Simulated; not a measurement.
# NiSnHf, PBE: a self-consistent calculation at fixed positions

Program: an electronic-structure code (development build), plane waves with its own PAW datasets. The cell is a known structure type with other elements put in, then strained and with its atoms displaced. It was generated, and needn't be a real material.

## Input

Lengths are in Å, energies in eV and positions fractional. Keys for the starting density, mixing and convergence are left out.

```yaml
crystal:
  lattice:
    - [0.238136, 2.985685, 3.052917]
    - [3.335095, 0.009031, 3.282022]
    - [3.331331, 3.211026, 0.012795]
  atoms:
    - { symbol: Ni, position: [0.447822, 0.572961, 0.453465] }
    - { symbol: Sn, position: [0.98301, 0.057252, 0.960095] }
    - { symbol: Hf, position: [0.283607, 0.191431, 0.29231] }
kpoints:
  mp_grid: { grid: [5, 5, 5], shift: [0.0, 0.5, 0.5] }
magnetization:
  spin_polarized: false
scf:
  occupations: { method: fermi_dirac }
  lower_state_search: "off"
hamiltonian:
  pseudopotentials: { kind: paw }
  xc: pbe
basis:
  ecutwfc: 420
```

## Result

- Free energy: -27582.7389 eV per cell, -9194.2463 eV per atom (its zero depends on the PAW datasets)
- Energy extrapolated to zero smearing: -27582.6999 eV per cell
- Valence electrons: 58
- k-points at the start of the run: 63
- Spin: not polarised

Electrons near each atom are the smooth valence density's integral over a sphere (radii in Å: Ni 1.38, Sn 1.40, Hf 1.40). The spheres may overlap, only waves up to 11 Å⁻¹ are summed, and the values aren't ionic charges.

| Atom | Electrons |
|---|---|
| Ni 1 | 17.56 |
| Sn 2 | 12.68 |
| Hf 3 | 24.35 |

Long-wave Fourier components of the smooth valence density, as the integral over the cell of the density times exp(-iG·r), in electrons:

| h k l | d, Å | Re | Im |
|---|---|---|---|
| 1 1 1 | 3.731 | -2.91 | 17.1 |
| 0 0 1 | 3.722 | -10.1 | -20.8 |
| 0 1 0 | 3.721 | 2.79 | -15.1 |
| 1 0 0 | 3.377 | -8.61 | -21.8 |
| 0 1 1 | 3.200 | 4.36 | -5.12 |
| 1 1 0 | 3.148 | 4.30 | -6.78 |
| 1 0 1 | 3.081 | 3.29 | 19.2 |
| 1 2 1 | 2.339 | 31.0 | -2.08 |
| 1 1 2 | 2.312 | 29.7 | 1.48 |
| 0 1 -1 | 2.288 | 24.8 | -3.18 |
| 1 0 -1 | 2.160 | 29.9 | 0.34 |
| 1 -1 0 | 2.138 | 23.8 | 3.21 |
| 2 1 1 | 2.126 | 27.7 | 1.67 |
| 1 2 2 | 1.995 | -5.36 | -12.6 |

This state isn't known to be the ground state. Spin polarisation was switched off, and a magnetic state may lie much lower.
